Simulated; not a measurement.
# MoKRb2F6, a composed functional: a self-consistent calculation at fixed positions

Program: an electronic-structure code (development build), plane waves with its own PAW datasets. The cell is a slab in vacuum. It was generated, and needn't be a real material.

## Input

Lengths are in Å, energies in eV and positions fractional. Keys for the starting density, mixing and convergence are left out.

```yaml
crystal:
  lattice:
    - [6.221788, 0.0, 0.0]
    - [3.087704, -5.387963, 0.0]
    - [0.0, 0.0, 17.991086]
  atoms:
    - { symbol: Mo, position: [0.197314, 0.239042, 0.168053] }
    - { symbol: K, position: [0.529859, 0.529926, 0.03815] }
    - { symbol: Rb, position: [0.534316, 0.54535, 0.246349] }
    - { symbol: Rb, position: [0.895682, 0.86074, 0.108217] }
    - { symbol: F, position: [0.045142, 0.525102, 0.237387] }
    - { symbol: F, position: [0.357229, 0.362097, 0.112747] }
    - { symbol: F, position: [0.387673, 0.905746, 0.109866] }
    - { symbol: F, position: [0.068417, 0.021167, 0.241126] }
    - { symbol: F, position: [0.506541, 0.040077, 0.240654] }
    - { symbol: F, position: [0.928403, 0.321286, 0.116541] }
kpoints:
  mp_grid: { grid: [4, 4, 1], shift: [0.5, 0.0, 0.0] }
magnetization:
  spin_polarized: false
scf:
  occupations: { method: fermi_dirac, width: 0.0148 }
  lower_state_search: "off"
hamiltonian:
  pseudopotentials: { kind: paw }
  xc: { exchange: slater, correlation: vwn5 }
basis:
  ecutwfc: 420
```

## Result

- Free energy: -17449.3517 eV per cell, -1744.9352 eV per atom (its zero depends on the PAW datasets)
- Energy extrapolated to zero smearing: -17449.3343 eV per cell
- Valence electrons: 83
- k-points at the start of the run: 8
- Spin: not polarised

Electrons near each atom are the smooth valence density's integral over a sphere (radii in Å: Mo 1.40, K 1.40, Rb 1.40, F 0.96). The spheres may overlap, only waves up to 11 Å⁻¹ are summed, and the values aren't ionic charges.

| Atom | Electrons |
|---|---|
| Mo 1 | 13.55 |
| K 2 | 7.91 |
| Rb 3 | 7.42 |
| Rb 4 | 7.43 |
| F 5 | 6.67 |
| F 6 | 6.80 |
| F 7 | 6.68 |
| F 8 | 6.61 |
| F 9 | 6.63 |
| F 10 | 6.82 |

Long-wave Fourier components of the smooth valence density, as its integral over the cell times exp(-iG·r), in electrons:

| h k l | d, Å | Re | Im |
|---|---|---|---|
| 0 0 1 | 17.991 | 39.3 | -62.8 |
| 0 0 2 | 8.995 | -23.3 | -45.9 |
| 0 0 3 | 5.997 | -24.1 | -0.87 |
| 1 0 0 | 5.398 | -2.01 | -14.6 |
| 0 1 0 | 5.388 | -3.27 | -11.4 |
| 1 1 0 | 5.378 | -7.23 | -8.72 |
| 1 0 1 | 5.170 | -16.5 | -8.19 |
| 1 0 -1 | 5.170 | 9.96 | -3.88 |
| 0 1 1 | 5.162 | -14.5 | -6.23 |
| 0 1 -1 | 5.162 | 6.32 | -4.67 |
| 1 1 1 | 5.153 | -7.44 | 5.51 |
| 1 1 -1 | 5.153 | 5.24 | -14.1 |
| 1 0 2 | 4.629 | -18.0 | 6.44 |
| 1 0 -2 | 4.629 | 3.86 | 10.6 |

This state isn't known to be the ground state.
